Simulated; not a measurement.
# CrF3K, a composed functional: a self-consistent calculation at fixed positions

Program: an electronic-structure code (development build), plane waves with its own PAW datasets. The cell is a known structure type with other elements put in, at an estimated volume. It was generated, and needn't be a real material.

## Input

Lengths are in Å, energies in eV and positions fractional. Keys for the starting density, mixing and convergence are left out.

```yaml
crystal:
  lattice:
    - [4.154853, 0.0, 0.0]
    - [0.0, 4.154853, 0.0]
    - [0.0, 0.0, 4.154853]
  atoms:
    - { symbol: Cr, position: [0.5, 0.5, 0.5], spin: 3.0 }
    - { symbol: F, position: [0.5, 0.5, 0.0] }
    - { symbol: F, position: [0.0, 0.5, 0.5] }
    - { symbol: F, position: [0.5, 0.0, 0.5] }
    - { symbol: K, position: [0.0, 0.0, 0.0] }
kpoints:
  mp_grid: { grid: [4, 4, 4], shift: [0, 0, 0] }
magnetization:
  spin_polarized: true
scf:
  occupations: { method: fermi_dirac }
hamiltonian:
  pseudopotentials: { kind: paw }
  xc:
    exchange: pbe
    correlation: pbe
    exx: { coeff: 0.248, omega: 0.26 }
basis:
  ecutwfc: 420
```

## Result

- Free energy: -7344.9771 eV per cell, -1468.9954 eV per atom (its zero depends on the PAW datasets)
- Energy extrapolated to zero smearing: -7344.9769 eV per cell
- Valence electrons: 44
- k-points at the start of the run: 10
- Spin: collinear
- Total spin moment of the cell: about 4.0 μB

Electrons near each atom are the smooth valence density's integral over a sphere (radii in Å: Cr 1.40, F 0.96, K 1.40). The spheres may overlap, only waves up to 11 Å⁻¹ are summed, and the values aren't ionic charges. The spin moments are the program's own, from other spheres that don't overlap.

| Atom | Electrons | Spin moment, μB |
|---|---|---|
| Cr 1 | 13.29 | 3.25 |
| F 2 | 6.78 | 0.06 |
| F 3 | 6.78 | 0.06 |
| F 4 | 6.76 | 0.01 |
| K 5 | 7.82 | 0.00 |

Long-wave Fourier components of the smooth valence density, as its integral over the cell times exp(-iG·r), in electrons:

| h k l | d, Å | Re | Im |
|---|---|---|---|
| 0 0 1 | 4.155 | -10.8 | 0.00 |
| 0 1 0 | 4.155 | -11.0 | 0.00 |
| 1 0 0 | 4.155 | -10.8 | 0.00 |
| 0 1 1 | 2.938 | 8.75 | 0.00 |
| 0 1 -1 | 2.938 | 8.75 | 0.00 |
| 1 0 1 | 2.938 | 8.65 | 0.00 |
| 1 0 -1 | 2.938 | 8.65 | 0.00 |
| 1 1 0 | 2.938 | 8.75 | 0.00 |
| 1 -1 0 | 2.938 | 8.75 | 0.00 |
| 1 1 1 | 2.399 | 10.3 | 0.00 |
| 1 1 -1 | 2.399 | 10.3 | 0.00 |
| 1 -1 1 | 2.399 | 10.3 | 0.00 |
| 1 -1 -1 | 2.399 | 10.3 | 0.00 |
| 0 0 2 | 2.077 | 22.7 | 0.00 |

A later search on this cell and these settings reached a state 11 meV per atom lower, so the state above isn't the ground state.
